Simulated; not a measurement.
# W2Li2O8Eu, r2SCAN: a self-consistent calculation at fixed positions

Program: an electronic-structure code (development build), plane waves with its own PAW datasets. The cell is a known structure type with other elements put in, at an estimated volume. It was generated, and needn't be a real material.

## Input

Lengths are in Å, energies in eV and positions fractional. Keys for the starting density, mixing and convergence are left out.

```yaml
crystal:
  lattice:
    - [5.159125, 0.0, 0.0]
    - [-2.530999, 5.318293, 0.0]
    - [0.15859, 2.298402, 5.691786]
  atoms:
    - { symbol: W, position: [0.2643, 0.5337, 0.6649] }
    - { symbol: W, position: [0.7357, 0.4663, 0.3351] }
    - { symbol: Li, position: [0.027, 0.072, 0.254] }
    - { symbol: Li, position: [0.973, 0.928, 0.746] }
    - { symbol: O, position: [0.9678, 0.2421, 0.9231] }
    - { symbol: O, position: [0.0322, 0.7579, 0.0769] }
    - { symbol: O, position: [0.5136, 0.7499, 0.81] }
    - { symbol: O, position: [0.4864, 0.2501, 0.19] }
    - { symbol: O, position: [0.5482, 0.7218, 0.3299] }
    - { symbol: O, position: [0.4518, 0.2782, 0.6701] }
    - { symbol: O, position: [0.0437, 0.7276, 0.543] }
    - { symbol: O, position: [0.9563, 0.2724, 0.457] }
    - { symbol: Eu, position: [0.5, 0.0, 0.0] }
kpoints:
  mp_grid: { grid: [4, 4, 3], shift: [0.5, 0.5, 0.0] }
magnetization:
  spin_polarized: false
scf:
  occupations: { method: fermi_dirac }
  lower_state_search: standard
hamiltonian:
  pseudopotentials: { kind: paw }
  xc: r2scan
basis:
  ecutwfc: 500
```

## Result

- Free energy: -34537.5968 eV per cell, -2656.7382 eV per atom (its zero depends on the PAW datasets)
- Energy extrapolated to zero smearing: -34537.4818 eV per cell
- Valence electrons: 99
- k-points at the start of the run: 24
- Spin: not polarised

Electrons near each atom are the smooth valence density's integral over a sphere (radii in Å: W 1.40, Li 1.40, O 0.95, Eu 1.40). The spheres may overlap, only waves up to 11 Å⁻¹ are summed, and the values aren't ionic charges.

| Atom | Electrons |
|---|---|
| W 1 | 12.83 |
| W 2 | 12.83 |
| Li 3 | 3.04 |
| Li 4 | 3.04 |
| O 5 | 5.78 |
| O 6 | 5.78 |
| O 7 | 5.77 |
| O 8 | 5.77 |
| O 9 | 5.75 |
| O 10 | 5.75 |
| O 11 | 5.70 |
| O 12 | 5.70 |
| Eu 13 | 15.12 |

Long-wave Fourier components of the smooth valence density, as its integral over the cell times exp(-iG·r), in electrons:

| h k l | d, Å | Re | Im |
|---|---|---|---|
| 0 0 1 | 5.692 | 0.36 | 0.00 |
| 0 1 0 | 4.931 | -5.90 | 0.00 |
| 0 1 1 | 4.698 | 21.5 | 0.00 |
| 1 -1 0 | 4.571 | -11.0 | 0.00 |
| 1 0 0 | 4.569 | -10.1 | 0.00 |
| 1 0 1 | 3.960 | 5.77 | 0.00 |
| 1 -1 -1 | 3.863 | 7.78 | 0.00 |
| 1 -1 1 | 3.326 | -24.8 | 0.00 |
| 1 0 -1 | 3.266 | -23.4 | 0.00 |
| 0 1 -1 | 3.183 | 23.1 | 0.00 |
| 0 1 2 | 2.998 | 14.2 | 0.00 |
| 1 1 1 | 2.894 | -21.5 | 0.00 |
| 1 -2 -1 | 2.857 | -20.8 | 0.00 |
| 0 0 2 | 2.846 | 0.49 | 0.00 |

This state isn't known to be the ground state.
